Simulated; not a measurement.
# C4B4Tb2, a composed functional +U: a self-consistent calculation at fixed positions

Program: an electronic-structure code (development build), plane waves with its own PAW datasets. The cell is a slab in vacuum. It was generated, and needn't be a real material.

## Input

Lengths are in Å, energies in eV and positions fractional. Keys for the starting density, mixing and convergence are left out.

```yaml
crystal:
  lattice:
    - [6.604613, 0.0, 0.0]
    - [-0.016607, 5.555387, 0.0]
    - [0.0, 0.0, 19.59195008]
  atoms:
    - { symbol: C, position: [0.393033, 0.154484, 0.44670164] }
    - { symbol: C, position: [0.025587, 0.342043, 0.51545451] }
    - { symbol: C, position: [0.898137, 0.852443, 0.54488956] }
    - { symbol: C, position: [0.251444, 0.651785, 0.45982277] }
    - { symbol: B, position: [0.230277, 0.352435, 0.46996509] }
    - { symbol: B, position: [0.871105, 0.131982, 0.54340248] }
    - { symbol: B, position: [0.019549, 0.655146, 0.51675078] }
    - { symbol: B, position: [0.368043, 0.878343, 0.43385166] }
    - { symbol: Tb, position: [0.278013, 0.019531, 0.56614834], spin: 6.0 }
    - { symbol: Tb, position: [0.626983, 0.521701, 0.49173913], spin: 6.0 }
kpoints:
  mp_grid: { grid: [3, 3, 1], shift: [0.5, 0.5, 0.0] }
magnetization:
  spin_polarized: true
scf:
  occupations: { method: fermi_dirac }
hamiltonian:
  pseudopotentials: { kind: paw }
  xc:
    exchange: { pbe: { weight: 1.0, kappa: 0.648, mu: 0.2604 } }
    correlation: pbe
  hubbard:
    projectors: all-electron-ortho-atomic
    sites: [{ species: Tb, l: f, u_eff: 3.92 }]
efield:
  axis: 3
  dipole_correction: true
basis:
  ecutwfc: 420
```

## Result

- Free energy: -21599.9905 eV per cell, -2159.9990 eV per atom (its zero depends on the PAW datasets)
- Energy extrapolated to zero smearing: -21599.9350 eV per cell
- Valence electrons: 66
- k-points at the start of the run: 5
- Spin: collinear
- Total spin moment of the cell: about 12.2 μB

Electrons near each atom are the smooth valence density's integral over a sphere (radii in Å: C 1.06, B 1.15, Tb 1.40). The spheres may overlap, only waves up to 11 Å⁻¹ are summed, and the values aren't ionic charges. The spin moments are the program's own, from other spheres that don't overlap.

| Atom | Electrons | Spin moment, μB |
|---|---|---|
| C 1 | 3.90 | -0.02 |
| C 2 | 3.97 | -0.02 |
| C 3 | 4.01 | -0.02 |
| C 4 | 3.90 | -0.02 |
| B 5 | 3.37 | 0.00 |
| B 6 | 3.03 | -0.02 |
| B 7 | 3.27 | 0.00 |
| B 8 | 3.14 | 0.00 |
| Tb 9 | 16.68 | 5.92 |
| Tb 10 | 16.58 | 5.97 |

Long-wave Fourier components of the smooth valence density, as its integral over the cell times exp(-iG·r), in electrons:

| h k l | d, Å | Re | Im |
|---|---|---|---|
| 0 0 1 | 19.592 | -62.4 | 5.04 |
| 0 0 2 | 9.796 | 52.7 | -8.77 |
| 1 0 0 | 6.605 | -7.86 | -11.5 |
| 0 0 3 | 6.531 | -39.3 | 10.3 |
| 1 0 1 | 6.258 | 10.4 | 12.7 |
| 1 0 -1 | 6.258 | 4.47 | 6.82 |
| 0 1 0 | 5.555 | 0.81 | -0.12 |
| 1 0 2 | 5.476 | -11.6 | -10.5 |
| 1 0 -2 | 5.476 | -1.10 | 0.46 |
| 0 1 1 | 5.345 | 1.36 | 7.00 |
| 0 1 -1 | 5.345 | 0.11 | -6.93 |
| 0 0 4 | 4.898 | 25.1 | -9.59 |
| 0 1 2 | 4.832 | -6.03 | -12.4 |
| 0 1 -2 | 4.832 | -3.84 | 12.8 |

This state isn't known to be the ground state. An open f shell has many self-consistent states, and a run often ends in a higher one.
